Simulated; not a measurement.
# RhDy2Si4Al6, PBE: a self-consistent calculation at fixed positions

Program: an electronic-structure code (development build), plane waves with its own PAW datasets. The cell is a slab in vacuum. It was generated, and needn't be a real material.

## Input

Lengths are in Å, energies in eV and positions fractional. Keys for the starting density, mixing and convergence are left out.

```yaml
crystal:
  lattice:
    - [4.080374, 0.0, 0.0]
    - [-2.21841, -16.512546, 0.0]
    - [0.0, 0.0, 15.161723]
  atoms:
    - { symbol: Rh, position: [0.551534, 0.02563, 0.20903] }
    - { symbol: Dy, position: [0.209094, 0.316096, 0.106034] }
    - { symbol: Dy, position: [0.399819, 0.70266, 0.079027] }
    - { symbol: Si, position: [0.757901, 0.424549, 0.177177] }
    - { symbol: Si, position: [0.836521, 0.594123, 0.010164] }
    - { symbol: Si, position: [0.643064, 0.205691, 0.040216] }
    - { symbol: Si, position: [0.945658, 0.81361, 0.147699] }
    - { symbol: Al, position: [0.569618, 0.052845, 0.049151] }
    - { symbol: Al, position: [0.037544, 0.967513, 0.136206] }
    - { symbol: Al, position: [0.62675, 0.178745, 0.20025] }
    - { symbol: Al, position: [0.486552, 0.870434, 0.223037] }
    - { symbol: Al, position: [0.764482, 0.450414, 0.020326] }
    - { symbol: Al, position: [0.832939, 0.575862, 0.165245] }
kpoints:
  mp_grid: { grid: [5, 1, 1], shift: [0.0, 0.0, 0.0] }
magnetization:
  spin_polarized: false
scf:
  occupations: { method: fermi_dirac }
  lower_state_search: "off"
hamiltonian:
  pseudopotentials: { kind: paw }
  xc: pbe
basis:
  ecutwfc: 420
```

## Result

- Free energy: -33367.6934 eV per cell, -2566.7456 eV per atom (its zero depends on the PAW datasets)
- Energy extrapolated to zero smearing: -33366.7978 eV per cell
- Valence electrons: 91
- k-points at the start of the run: 3
- Spin: not polarised

Electrons near each atom are the smooth valence density's integral over a sphere (radii in Å: Rh 1.40, Dy 1.40, Si 1.40, Al 1.40). The spheres may overlap, only waves up to 11 Å⁻¹ are summed, and the values aren't ionic charges.

| Atom | Electrons |
|---|---|
| Rh 1 | 16.30 |
| Dy 2 | 17.88 |
| Dy 3 | 17.88 |
| Si 4 | 3.16 |
| Si 5 | 3.27 |
| Si 6 | 3.14 |
| Si 7 | 3.30 |
| Al 8 | 1.94 |
| Al 9 | 2.14 |
| Al 10 | 1.88 |
| Al 11 | 1.99 |
| Al 12 | 2.01 |
| Al 13 | 1.99 |

Long-wave Fourier components of the smooth valence density, as its integral over the cell times exp(-iG·r), in electrons:

| h k l | d, Å | Re | Im |
|---|---|---|---|
| 0 1 0 | 16.512 | 2.19 | -2.11 |
| 0 0 1 | 15.162 | 58.3 | -56.3 |
| 0 1 1 | 11.168 | -11.9 | -9.28 |
| 0 1 -1 | 11.168 | -5.00 | 10.2 |
| 0 2 0 | 8.256 | -8.69 | -2.16 |
| 0 0 2 | 7.581 | 2.38 | -57.0 |
| 0 2 1 | 7.251 | -14.1 | -3.39 |
| 0 2 -1 | 7.251 | -17.5 | -1.35 |
| 0 1 2 | 6.889 | -22.5 | 7.69 |
| 0 1 -2 | 6.889 | -18.0 | 2.40 |
| 0 2 2 | 5.584 | -17.7 | 10.5 |
| 0 2 -2 | 5.584 | -24.7 | -18.5 |
| 0 3 0 | 5.504 | 35.7 | -9.69 |
| 0 3 1 | 5.174 | 16.0 | -28.5 |

This state isn't known to be the ground state.
